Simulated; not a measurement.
# BeAl2Si2, r2SCAN: a self-consistent calculation at fixed positions

Program: an electronic-structure code (development build), plane waves with its own PAW datasets. The cell is a known structure type with other elements put in, at an estimated volume. It was generated, and needn't be a real material.

## Input

Lengths are in Å, energies in eV and positions fractional. Keys for the starting density, mixing and convergence are left out.

```yaml
crystal:
  lattice:
    - [1.948483, 3.374872, 0.0]
    - [-1.948483, 3.374872, 0.0]
    - [0.0, 0.0, 6.143497]
  atoms:
    - { symbol: Be, position: [0.0, 0.0, 0.0] }
    - { symbol: Al, position: [0.3333, 0.3334, 0.6442] }
    - { symbol: Al, position: [0.6667, 0.6666, 0.3558] }
    - { symbol: Si, position: [0.3333, 0.3334, 0.2602] }
    - { symbol: Si, position: [0.6667, 0.6666, 0.7398] }
kpoints:
  mp_grid: { grid: [5, 5, 3], shift: [0.0, 0.0, 0.5] }
magnetization:
  spin_polarized: false
scf:
  occupations: { method: fermi_dirac }
  lower_state_search: "off"
hamiltonian:
  pseudopotentials: { kind: paw }
  xc: r2scan
basis:
  ecutwfc: 500
```

## Result

- Free energy: -2449.3229 eV per cell, -489.8646 eV per atom (its zero depends on the PAW datasets)
- Energy extrapolated to zero smearing: -2449.2917 eV per cell
- Valence electrons: 16
- k-points at the start of the run: 24
- Spin: not polarised

Electrons near each atom are the smooth valence density's integral over a sphere (radii in Å: Be 1.31, Al 1.40, Si 1.40). The spheres may overlap, only waves up to 11 Å⁻¹ are summed, and the values aren't ionic charges.

| Atom | Electrons |
|---|---|
| Be 1 | 1.29 |
| Al 2 | 2.58 |
| Al 3 | 2.58 |
| Si 4 | 3.74 |
| Si 5 | 3.74 |

Long-wave Fourier components of the smooth valence density, as its integral over the cell times exp(-iG·r), in electrons:

| h k l | d, Å | Re | Im |
|---|---|---|---|
| 0 0 1 | 6.144 | -1.50 | 0.00 |
| 1 0 0 | 3.375 | -1.73 | 0.00 |
| 1 1 0 | 3.375 | -1.73 | 0.00 |
| 0 1 0 | 3.375 | -1.73 | 0.00 |
| 0 0 2 | 3.072 | -2.23 | 0.00 |
| 1 0 1 | 2.958 | -0.41 | 0.00 |
| 1 0 -1 | 2.958 | 2.09 | 0.00 |
| 1 1 1 | 2.958 | 2.09 | 0.00 |
| 1 1 -1 | 2.958 | -0.41 | 0.00 |
| 0 1 1 | 2.958 | -0.40 | 0.00 |
| 0 1 -1 | 2.958 | 2.09 | 0.00 |
| 1 0 2 | 2.272 | 0.52 | 0.00 |
| 1 0 -2 | 2.272 | 0.10 | 0.00 |
| 1 1 2 | 2.272 | 0.10 | 0.00 |

This state isn't known to be the ground state.
